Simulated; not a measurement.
# In2Nd6, PBE +U: a self-consistent calculation at fixed positions

Program: an electronic-structure code (development build), plane waves with its own PAW datasets. The cell matches entry 1538085 of the Crystallography Open Database, at 0.986 times its volume per atom.

## Input

Lengths are in Å, energies in eV and positions fractional. Keys for the starting density, mixing and convergence are left out.

```yaml
crystal:
  lattice:
    - [4.9167873, 4.9167873, 0.0]
    - [0.0, 4.9167873, 4.9167873]
    - [4.9167873, 0.0, 4.9167873]
  atoms:
    - { symbol: In, position: [0.0, 0.0, 0.0], spin: 0.0 }
    - { symbol: In, position: [0.5, 0.5, 0.5], spin: 0.0 }
    - { symbol: Nd, position: [0.0, 0.5, 0.0], spin: 3.0 }
    - { symbol: Nd, position: [0.5, 0.0, 0.5], spin: 3.0 }
    - { symbol: Nd, position: [0.0, 0.0, 0.5], spin: 3.0 }
    - { symbol: Nd, position: [0.5, 0.5, 0.0], spin: 3.0 }
    - { symbol: Nd, position: [0.0, 0.5, 0.5], spin: 3.0 }
    - { symbol: Nd, position: [0.5, 0.0, 0.0], spin: 3.0 }
kpoints:
  mp_grid: { grid: [3, 3, 3], shift: [0.0, 0.0, 0.0] }
magnetization:
  spin_polarized: true
scf:
  occupations: { method: fermi_dirac, width: 0.0129 }
hamiltonian:
  pseudopotentials: { kind: paw }
  xc: pbe
  hubbard:
    projectors: all-electron-ortho-atomic
    sites: [{ species: Nd, l: f, u: 7.24, j: 0.45 }]
basis:
  ecutwfc: 420
```

## Result

- Free energy: -55183.2801 eV per cell, -6897.9100 eV per atom (its zero depends on the PAW datasets)
- Energy extrapolated to zero smearing: -55183.2771 eV per cell
- Valence electrons: 110
- k-points at the start of the run: 14 (the crystal's symmetry wasn't imposed)
- Spin: collinear
- Total spin moment of the cell: about 20.9 μB

Electrons near each atom are the smooth valence density's integral over a sphere (radii in Å: In 1.40, Nd 1.40). The spheres may overlap, only waves up to 11 Å⁻¹ are summed, and the values aren't ionic charges. The spin moments are the program's own, from other spheres that don't overlap.

| Atom | Electrons | Spin moment, μB |
|---|---|---|
| In 1 | 11.52 | -0.03 |
| In 2 | 11.52 | -0.03 |
| Nd 3 | 11.55 | 3.30 |
| Nd 4 | 11.55 | 3.30 |
| Nd 5 | 11.55 | 3.30 |
| Nd 6 | 11.55 | 3.30 |
| Nd 7 | 11.55 | 3.30 |
| Nd 8 | 11.55 | 3.30 |

Long-wave Fourier components of the smooth valence density, as its integral over the cell times exp(-iG·r), in electrons:

| h k l | d, Å | Re | Im |
|---|---|---|---|
| 0 1 1 | 4.917 | 0.53 | 0.00 |
| 1 0 1 | 4.917 | 0.53 | 0.00 |
| 1 1 0 | 4.917 | 0.53 | 0.00 |
| 0 1 -1 | 3.477 | 1.90 | 0.00 |
| 1 0 -1 | 3.477 | 1.90 | 0.00 |
| 1 1 2 | 3.477 | 1.90 | 0.00 |
| 1 2 1 | 3.477 | 1.90 | 0.00 |
| 1 -1 0 | 3.477 | 1.90 | 0.00 |
| 2 1 1 | 3.477 | 1.90 | 0.00 |
| 0 0 2 | 2.839 | 50.2 | 0.00 |
| 0 2 0 | 2.839 | 50.2 | 0.00 |
| 2 0 0 | 2.839 | 50.2 | 0.00 |
| 2 2 2 | 2.839 | 50.2 | 0.00 |
| 0 2 2 | 2.458 | 41.2 | 0.00 |

This state isn't known to be the ground state. An open f shell has many self-consistent states, and a run often ends in a higher one.
